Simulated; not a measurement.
# Pb2O7N2F2, a composed functional: a self-consistent calculation at fixed positions

Program: an electronic-structure code (development build), plane waves with its own PAW datasets. The cell is strained, with displaced atoms. It was generated, and needn't be a real material.

## Input

Lengths are in Å, energies in eV and positions fractional. Keys for the starting density, mixing and convergence are left out.

```yaml
crystal:
  lattice:
    - [-5.163951, -0.000189, -0.005921]
    - [0.00562, 0.000447, 4.901832]
    - [0.003085, 7.525613, 2.451602]
  atoms:
    - { symbol: Pb, position: [0.988311, 0.137604, 0.765757] }
    - { symbol: Pb, position: [0.996114, 0.881174, 0.245852] }
    - { symbol: O, position: [0.483103, 0.275698, 0.760796] }
    - { symbol: O, position: [0.499618, 0.040284, 0.232506] }
    - { symbol: O, position: [0.307539, 0.658222, 0.630553] }
    - { symbol: O, position: [0.706892, 0.295981, 0.382695] }
    - { symbol: O, position: [0.715155, 0.66141, 0.625418] }
    - { symbol: O, position: [0.289364, 0.299516, 0.37642] }
    - { symbol: "N", position: [0.507357, 0.56094, 0.686073] }
    - { symbol: "N", position: [0.501705, 0.200469, 0.330322] }
    - { symbol: F, position: [0.742501, 0.760911, 0.007249] }
    - { symbol: F, position: [0.24658, 0.749034, 0.0011] }
    - { symbol: O, position: [0.985027, 0.274504, 0.003293] }
kpoints:
  mp_grid: { grid: [4, 4, 3], shift: [0.0, 0.0, 0.0] }
magnetization:
  spin_polarized: false
scf:
  occupations: { method: tetrahedron }
  lower_state_search: "off"
hamiltonian:
  pseudopotentials: { kind: paw }
  xc:
    exchange: { pbe: { weight: 1.0, kappa: 0.487, mu: 0.1191 } }
    correlation: lyp
basis:
  ecutwfc: 420
```

## Result

- Free energy: -29667.7030 eV per cell, -2282.1310 eV per atom (its zero depends on the PAW datasets)
- Valence electrons: 94
- k-points at the start of the run: 26
- Spin: not polarised

Electrons near each atom are the smooth valence density's integral over a sphere (radii in Å: Pb 1.40, O 0.95, N 1.02, F 0.96). The spheres may overlap, only waves up to 11 Å⁻¹ are summed, and the values aren't ionic charges.

| Atom | Electrons |
|---|---|
| Pb 1 | 11.77 |
| Pb 2 | 11.77 |
| O 3 | 5.75 |
| O 4 | 5.89 |
| O 5 | 6.14 |
| O 6 | 5.86 |
| O 7 | 6.02 |
| O 8 | 5.81 |
| N 9 | 6.94 |
| N 10 | 6.45 |
| F 11 | 6.52 |
| F 12 | 6.51 |
| O 13 | 5.37 |

Long-wave Fourier components of the smooth valence density, as its integral over the cell times exp(-iG·r), in electrons:

| h k l | d, Å | Re | Im |
|---|---|---|---|
| 0 0 1 | 7.525 | 1.78 | 0.06 |
| 1 0 0 | 5.164 | 2.08 | 1.38 |
| 0 1 1 | 4.661 | 8.87 | -4.27 |
| 0 1 0 | 4.661 | 6.79 | -3.31 |
| 1 0 -1 | 4.258 | 12.4 | 0.70 |
| 1 0 1 | 4.258 | 12.3 | -0.59 |
| 0 0 2 | 3.763 | -14.3 | 0.48 |
| 0 1 2 | 3.506 | 8.77 | 18.3 |
| 0 1 -1 | 3.506 | 6.90 | 19.6 |
| 1 -1 -1 | 3.464 | 12.3 | -1.92 |
| 1 -1 0 | 3.464 | 11.2 | -1.34 |
| 1 1 1 | 3.456 | 13.2 | 3.54 |
| 1 1 0 | 3.456 | 11.3 | 3.21 |
| 1 0 -2 | 3.041 | 0.75 | -0.57 |

This state isn't known to be the ground state.
